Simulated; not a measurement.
# Ge4Rh4Lu4, r2SCAN: a self-consistent calculation at fixed positions

Program: an electronic-structure code (development build), plane waves with its own PAW datasets. The cell matches entry 1521569 of the Crystallography Open Database, at 1.021 times its volume per atom.

## Input

Lengths are in Å, energies in eV and positions fractional. Keys for the starting density, mixing and convergence are left out.

```yaml
crystal:
  lattice:
    - [6.78211573, 0.0, 0.0]
    - [0.0, 4.24486341, 0.0]
    - [0.0, 0.0, 7.54429828]
  atoms:
    - { symbol: Ge, position: [0.788, 0.25, 0.607] }
    - { symbol: Ge, position: [0.712, 0.75, 0.107] }
    - { symbol: Ge, position: [0.288, 0.25, 0.893] }
    - { symbol: Ge, position: [0.212, 0.75, 0.393] }
    - { symbol: Rh, position: [0.155, 0.25, 0.561] }
    - { symbol: Rh, position: [0.345, 0.75, 0.061] }
    - { symbol: Rh, position: [0.655, 0.25, 0.939] }
    - { symbol: Rh, position: [0.845, 0.75, 0.439] }
    - { symbol: Lu, position: [0.506, 0.25, 0.301] }
    - { symbol: Lu, position: [0.994, 0.75, 0.801] }
    - { symbol: Lu, position: [0.006, 0.25, 0.199] }
    - { symbol: Lu, position: [0.494, 0.75, 0.699] }
kpoints:
  mp_grid: { grid: [3, 4, 3], shift: [0.0, 0.0, 0.0] }
magnetization:
  spin_polarized: false
scf:
  occupations: { method: fermi_dirac, width: 0.0356 }
  lower_state_search: "off"
hamiltonian:
  pseudopotentials: { kind: paw }
  xc: r2scan
basis:
  ecutwfc: 500
```

## Result

- Free energy: -101860.0310 eV per cell, -8488.3359 eV per atom (its zero depends on the PAW datasets)
- Energy extrapolated to zero smearing: -101860.0274 eV per cell
- Valence electrons: 224
- k-points at the start of the run: 12
- Spin: not polarised

Electrons near each atom are the smooth valence density's integral over a sphere (radii in Å: Ge 1.40, Rh 1.40, Lu 1.40). The spheres may overlap, only waves up to 11 Å⁻¹ are summed, and the values aren't ionic charges.

| Atom | Electrons |
|---|---|
| Ge 1 | 13.29 |
| Ge 2 | 13.29 |
| Ge 3 | 13.29 |
| Ge 4 | 13.29 |
| Rh 5 | 16.46 |
| Rh 6 | 16.46 |
| Rh 7 | 16.46 |
| Rh 8 | 16.46 |
| Lu 9 | 22.87 |
| Lu 10 | 22.87 |
| Lu 11 | 22.87 |
| Lu 12 | 22.87 |

Long-wave Fourier components of the smooth valence density, as its integral over the cell times exp(-iG·r), in electrons:

| h k l | d, Å | Re | Im |
|---|---|---|---|
| 1 0 1 | 5.044 | -11.9 | 0.00 |
| 1 0 -1 | 5.044 | -11.9 | 0.00 |
| 0 0 2 | 3.772 | -15.8 | 0.00 |
| 0 1 1 | 3.700 | -26.9 | 0.00 |
| 0 1 -1 | 3.700 | 26.9 | 0.00 |
| 2 0 0 | 3.391 | 18.9 | 0.00 |
| 1 0 2 | 3.297 | 10.5 | 0.00 |
| 1 0 -2 | 3.297 | -10.5 | 0.00 |
| 1 1 1 | 3.248 | 3.56 | 0.00 |
| 1 1 -1 | 3.248 | 3.56 | 0.00 |
| 1 -1 1 | 3.248 | -3.56 | 0.00 |
| 1 -1 -1 | 3.248 | -3.56 | 0.00 |
| 2 0 1 | 3.093 | -0.99 | 0.00 |
| 2 0 -1 | 3.093 | 0.99 | 0.00 |

This state isn't known to be the ground state.
